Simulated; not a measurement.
# V4Pt4Si4, a composed functional: a self-consistent calculation at fixed positions

Program: an electronic-structure code (development build), plane waves with its own PAW datasets. The cell is a known structure type with other elements put in, then strained and with its atoms displaced. It was generated, and needn't be a real material.

## Input

Lengths are in Å, energies in eV and positions fractional. Keys for the starting density, mixing and convergence are left out.

```yaml
crystal:
  lattice:
    - [6.416111, -0.011493, -0.021079]
    - [-0.006843, 3.780985, 0.026676]
    - [-0.024186, 0.051409, 7.414887]
  atoms:
    - { symbol: V, position: [0.034088, 0.247191, 0.177712] }
    - { symbol: V, position: [0.478985, 0.756793, 0.664308] }
    - { symbol: V, position: [0.531938, 0.246962, 0.326822] }
    - { symbol: V, position: [0.979639, 0.73849, 0.833508] }
    - { symbol: Pt, position: [0.138843, 0.263359, 0.56759] }
    - { symbol: Pt, position: [0.344953, 0.760272, 0.067338] }
    - { symbol: Pt, position: [0.637022, 0.25366, 0.939668] }
    - { symbol: Pt, position: [0.842429, 0.755938, 0.445309] }
    - { symbol: Si, position: [0.771482, 0.246011, 0.635411] }
    - { symbol: Si, position: [0.733508, 0.72484, 0.132351] }
    - { symbol: Si, position: [0.268807, 0.234035, 0.865761] }
    - { symbol: Si, position: [0.230781, 0.744477, 0.378715] }
kpoints:
  mp_grid: { grid: [3, 5, 3], shift: [0.0, 0.0, 0.5] }
magnetization:
  spin_polarized: false
scf:
  occupations: { method: fermi_dirac }
  lower_state_search: "off"
hamiltonian:
  pseudopotentials: { kind: paw }
  xc: { exchange: r2scan, correlation: pbe }
basis:
  ecutwfc: 500
```

## Result

- Free energy: -64368.9973 eV per cell, -5364.0831 eV per atom (its zero depends on the PAW datasets)
- Energy extrapolated to zero smearing: -64368.8222 eV per cell
- Valence electrons: 140
- k-points at the start of the run: 23
- Spin: not polarised

Electrons near each atom are the smooth valence density's integral over a sphere (radii in Å: V 1.40, Pt 1.40, Si 1.40). The spheres may overlap, only waves up to 11 Å⁻¹ are summed, and the values aren't ionic charges.

| Atom | Electrons |
|---|---|
| V 1 | 11.92 |
| V 2 | 11.95 |
| V 3 | 11.94 |
| V 4 | 11.95 |
| Pt 5 | 17.38 |
| Pt 6 | 17.29 |
| Pt 7 | 17.31 |
| Pt 8 | 17.34 |
| Si 9 | 4.01 |
| Si 10 | 3.86 |
| Si 11 | 3.98 |
| Si 12 | 3.90 |

Long-wave Fourier components of the smooth valence density, as its integral over the cell times exp(-iG·r), in electrons:

| h k l | d, Å | Re | Im |
|---|---|---|---|
| 0 0 1 | 7.414 | -0.78 | 0.07 |
| 1 0 0 | 6.416 | -0.28 | -0.18 |
| 1 0 -1 | 4.867 | -12.7 | -3.47 |
| 1 0 1 | 4.836 | -13.4 | -1.44 |
| 0 1 0 | 3.781 | -0.12 | -0.02 |
| 0 0 2 | 3.707 | 15.3 | -2.08 |
| 0 1 1 | 3.387 | -8.53 | -1.79 |
| 0 1 -1 | 3.349 | 9.27 | 0.57 |
| 1 -1 0 | 3.262 | -1.45 | -0.12 |
| 1 1 0 | 3.252 | -1.90 | -0.13 |
| 1 0 -2 | 3.219 | 25.2 | 2.14 |
| 2 0 0 | 3.208 | 15.0 | -3.99 |
| 1 0 2 | 3.201 | -26.2 | 1.05 |
| 1 -1 -1 | 3.003 | -26.4 | -4.64 |

This state isn't known to be the ground state.
